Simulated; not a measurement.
# Ir4Mo4, a composed functional: a self-consistent calculation at fixed positions

Program: an electronic-structure code (development build), plane waves with its own PAW datasets. The cell is strained, with displaced atoms. It was generated, and needn't be a real material.

## Input

Lengths are in Å, energies in eV and positions fractional. Keys for the starting density, mixing and convergence are left out.

```yaml
crystal:
  lattice:
    - [4.485265, -0.02779, -0.108469]
    - [-0.034535, 5.596226, 0.050663]
    - [-0.117653, 0.04422, 4.980306]
  atoms:
    - { symbol: Ir, position: [0.330529, 0.199996, 0.654843] }
    - { symbol: Ir, position: [0.296222, 0.743002, 0.673789] }
    - { symbol: Ir, position: [0.743948, 0.291978, 0.290131] }
    - { symbol: Ir, position: [0.816473, 0.791387, 0.344102] }
    - { symbol: Mo, position: [0.235877, 0.959669, 0.197247] }
    - { symbol: Mo, position: [0.186917, 0.529536, 0.172177] }
    - { symbol: Mo, position: [0.73739, 0.989874, 0.77517] }
    - { symbol: Mo, position: [0.733673, 0.510475, 0.837168] }
kpoints:
  mp_grid: { grid: [4, 3, 4], shift: [0.5, 0.5, 0.0] }
magnetization:
  spin_polarized: false
scf:
  occupations: { method: fermi_dirac }
  lower_state_search: "off"
hamiltonian:
  pseudopotentials: { kind: paw }
  xc:
    exchange: { pbe: { weight: 1.0, kappa: 0.686, mu: 0.1193 } }
    correlation: pbesol
basis:
  ecutwfc: 420
```

## Result

- Free energy: -66735.3483 eV per cell, -8341.9185 eV per atom (its zero depends on the PAW datasets)
- Energy extrapolated to zero smearing: -66735.2496 eV per cell
- Valence electrons: 124
- k-points at the start of the run: 24
- Spin: not polarised

Electrons near each atom are the smooth valence density's integral over a sphere (radii in Å: Ir 1.40, Mo 1.40). The spheres may overlap, only waves up to 11 Å⁻¹ are summed, and the values aren't ionic charges.

| Atom | Electrons |
|---|---|
| Ir 1 | 16.33 |
| Ir 2 | 16.39 |
| Ir 3 | 16.13 |
| Ir 4 | 16.55 |
| Mo 5 | 13.15 |
| Mo 6 | 13.09 |
| Mo 7 | 13.21 |
| Mo 8 | 12.92 |

Long-wave Fourier components of the smooth valence density, as its integral over the cell times exp(-iG·r), in electrons:

| h k l | d, Å | Re | Im |
|---|---|---|---|
| 0 1 0 | 5.595 | 3.57 | 7.25 |
| 0 0 1 | 4.975 | -8.98 | -1.05 |
| 1 0 0 | 4.481 | -2.24 | 1.82 |
| 0 1 1 | 3.751 | -7.73 | 3.24 |
| 0 1 -1 | 3.686 | -7.35 | -4.47 |
| 1 -1 0 | 3.518 | -7.73 | -11.0 |
| 1 1 0 | 3.478 | 2.30 | 4.18 |
| 1 0 -1 | 3.412 | -2.04 | 17.1 |
| 1 0 1 | 3.254 | 8.57 | -14.1 |
| 1 -1 -1 | 2.940 | -0.66 | -2.25 |
| 1 1 -1 | 2.886 | 0.57 | -0.05 |
| 1 1 1 | 2.816 | 5.13 | -8.38 |
| 1 -1 1 | 2.809 | -7.56 | 5.86 |
| 0 2 0 | 2.798 | -5.74 | 3.86 |

This state isn't known to be the ground state.
